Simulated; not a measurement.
# Bi2P2O8, PBE: a self-consistent calculation at fixed positions

Program: an electronic-structure code (development build), plane waves with its own PAW datasets. The cell is disordered. It was generated, and needn't be a real material.

## Input

Lengths are in Å, energies in eV and positions fractional. Keys for the starting density, mixing and convergence are left out.

```yaml
crystal:
  lattice:
    - [6.29347, -0.019338, 0.056289]
    - [0.051772, 4.957939, 0.403927]
    - [0.194349, 0.109816, 5.734177]
  atoms:
    - { symbol: Bi, position: [0.685429, 0.09384, 0.246469] }
    - { symbol: Bi, position: [0.371658, 0.313561, 0.670236] }
    - { symbol: P, position: [0.910587, 0.143046, 0.697837] }
    - { symbol: P, position: [0.192957, 0.867146, 0.009913] }
    - { symbol: O, position: [0.803486, 0.607275, 0.111434] }
    - { symbol: O, position: [0.949004, 0.661569, 0.776672] }
    - { symbol: O, position: [0.310277, 0.782119, 0.400215] }
    - { symbol: O, position: [0.140683, 0.140541, 0.328368] }
    - { symbol: O, position: [0.027033, 0.536114, 0.370223] }
    - { symbol: O, position: [0.094634, 0.401377, 0.028786] }
    - { symbol: O, position: [0.698145, 0.6523, 0.558147] }
    - { symbol: O, position: [0.617188, 0.862668, 0.84837] }
kpoints:
  mp_grid: { grid: [3, 4, 3], shift: [0.5, 0.0, 0.0] }
magnetization:
  spin_polarized: false
scf:
  occupations: { method: fermi_dirac }
  lower_state_search: "off"
hamiltonian:
  pseudopotentials: { kind: paw }
  xc: pbe
basis:
  ecutwfc: 420
```

## Result

- Free energy: -30812.5783 eV per cell, -2567.7149 eV per atom (its zero depends on the PAW datasets)
- Energy extrapolated to zero smearing: -30812.4198 eV per cell
- Valence electrons: 88
- k-points at the start of the run: 19
- Spin: not polarised

Electrons near each atom are the smooth valence density's integral over a sphere (radii in Å: Bi 1.40, P 1.39, O 0.95). The spheres may overlap, only waves up to 11 Å⁻¹ are summed, and the values aren't ionic charges.

| Atom | Electrons |
|---|---|
| Bi 1 | 12.43 |
| Bi 2 | 12.48 |
| P 3 | 3.84 |
| P 4 | 3.76 |
| O 5 | 5.25 |
| O 6 | 5.25 |
| O 7 | 5.29 |
| O 8 | 5.28 |
| O 9 | 5.20 |
| O 10 | 5.28 |
| O 11 | 5.26 |
| O 12 | 5.29 |

Long-wave Fourier components of the smooth valence density, as its integral over the cell times exp(-iG·r), in electrons:

| h k l | d, Å | Re | Im |
|---|---|---|---|
| 1 0 0 | 6.288 | 3.81 | 3.44 |
| 0 0 1 | 5.704 | -5.43 | -3.00 |
| 0 1 0 | 4.949 | -2.46 | -1.19 |
| 1 0 1 | 4.316 | 9.91 | -0.53 |
| 1 0 -1 | 4.139 | 1.69 | 11.8 |
| 0 1 1 | 3.939 | -0.94 | -5.19 |
| 1 1 0 | 3.896 | -19.6 | 6.73 |
| 1 -1 0 | 3.882 | -1.12 | 1.50 |
| 0 1 -1 | 3.566 | 3.67 | 9.01 |
| 1 1 1 | 3.388 | -9.98 | -5.81 |
| 1 -1 -1 | 3.291 | -9.60 | -13.3 |
| 2 0 0 | 3.144 | -7.87 | -6.03 |
| 1 -1 1 | 3.134 | 0.09 | 18.4 |
| 1 1 -1 | 3.071 | -0.60 | 6.52 |

This state isn't known to be the ground state.
